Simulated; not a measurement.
# PdRb2Br6, PBE: a self-consistent calculation at fixed positions

Program: an electronic-structure code (development build), plane waves with its own PAW datasets. The cell is strained, with displaced atoms. It was generated, and needn't be a real material.

## Input

Lengths are in Å, energies in eV and positions fractional. Keys for the starting density, mixing and convergence are left out.

```yaml
crystal:
  lattice:
    - [0.004708, 4.8171, 5.000745]
    - [4.910316, -0.044738, 5.050191]
    - [4.839603, 4.795833, 0.025975]
  atoms:
    - { symbol: Pd, position: [0.993348, 0.00277, 0.003368] }
    - { symbol: Rb, position: [0.263699, 0.244522, 0.243289] }
    - { symbol: Rb, position: [0.746344, 0.750103, 0.746374] }
    - { symbol: Br, position: [0.747922, 0.250986, 0.246278] }
    - { symbol: Br, position: [0.244982, 0.741491, 0.246] }
    - { symbol: Br, position: [0.25089, 0.76276, 0.73361] }
    - { symbol: Br, position: [0.754235, 0.253483, 0.754305] }
    - { symbol: Br, position: [0.273116, 0.246498, 0.745165] }
    - { symbol: Br, position: [0.745754, 0.740181, 0.270613] }
kpoints:
  mp_grid: { grid: [3, 3, 3], shift: [0.5, 0.0, 0.0] }
magnetization:
  spin_polarized: false
scf:
  occupations: { method: fermi_dirac }
  lower_state_search: "off"
hamiltonian:
  pseudopotentials: { kind: paw }
  xc: pbe
basis:
  ecutwfc: 420
```

## Result

- Free energy: -30214.2582 eV per cell, -3357.1398 eV per atom (its zero depends on the PAW datasets)
- Energy extrapolated to zero smearing: -30214.2296 eV per cell
- Valence electrons: 78
- k-points at the start of the run: 14
- Spin: not polarised

Electrons near each atom are the smooth valence density's integral over a sphere (radii in Å: Pd 1.40, Rb 1.40, Br 1.40). The spheres may overlap, only waves up to 11 Å⁻¹ are summed, and the values aren't ionic charges.

| Atom | Electrons |
|---|---|
| Pd 1 | 17.48 |
| Rb 2 | 7.48 |
| Rb 3 | 7.48 |
| Br 4 | 6.13 |
| Br 5 | 6.14 |
| Br 6 | 6.09 |
| Br 7 | 6.16 |
| Br 8 | 6.04 |
| Br 9 | 6.05 |

Long-wave Fourier components of the smooth valence density, as its integral over the cell times exp(-iG·r), in electrons:

| h k l | d, Å | Re | Im |
|---|---|---|---|
| 0 1 0 | 5.725 | 15.7 | -0.29 |
| 1 1 1 | 5.654 | 16.8 | 0.09 |
| 1 0 0 | 5.650 | 14.2 | 0.70 |
| 0 0 1 | 5.615 | 14.7 | -0.30 |
| 1 1 0 | 5.012 | 12.2 | 0.53 |
| 0 1 1 | 4.872 | 12.0 | -1.34 |
| 1 0 1 | 4.829 | 11.9 | -0.13 |
| 1 2 1 | 3.520 | 15.3 | 0.73 |
| 0 1 -1 | 3.485 | 15.2 | -1.65 |
| 2 1 1 | 3.469 | 15.3 | 1.41 |
| 1 0 -1 | 3.467 | 15.2 | 0.71 |
| 1 -1 0 | 3.453 | 15.0 | -0.67 |
| 1 1 2 | 3.406 | 15.0 | -1.28 |
| 1 2 0 | 3.025 | 12.4 | 0.02 |

This state isn't known to be the ground state.
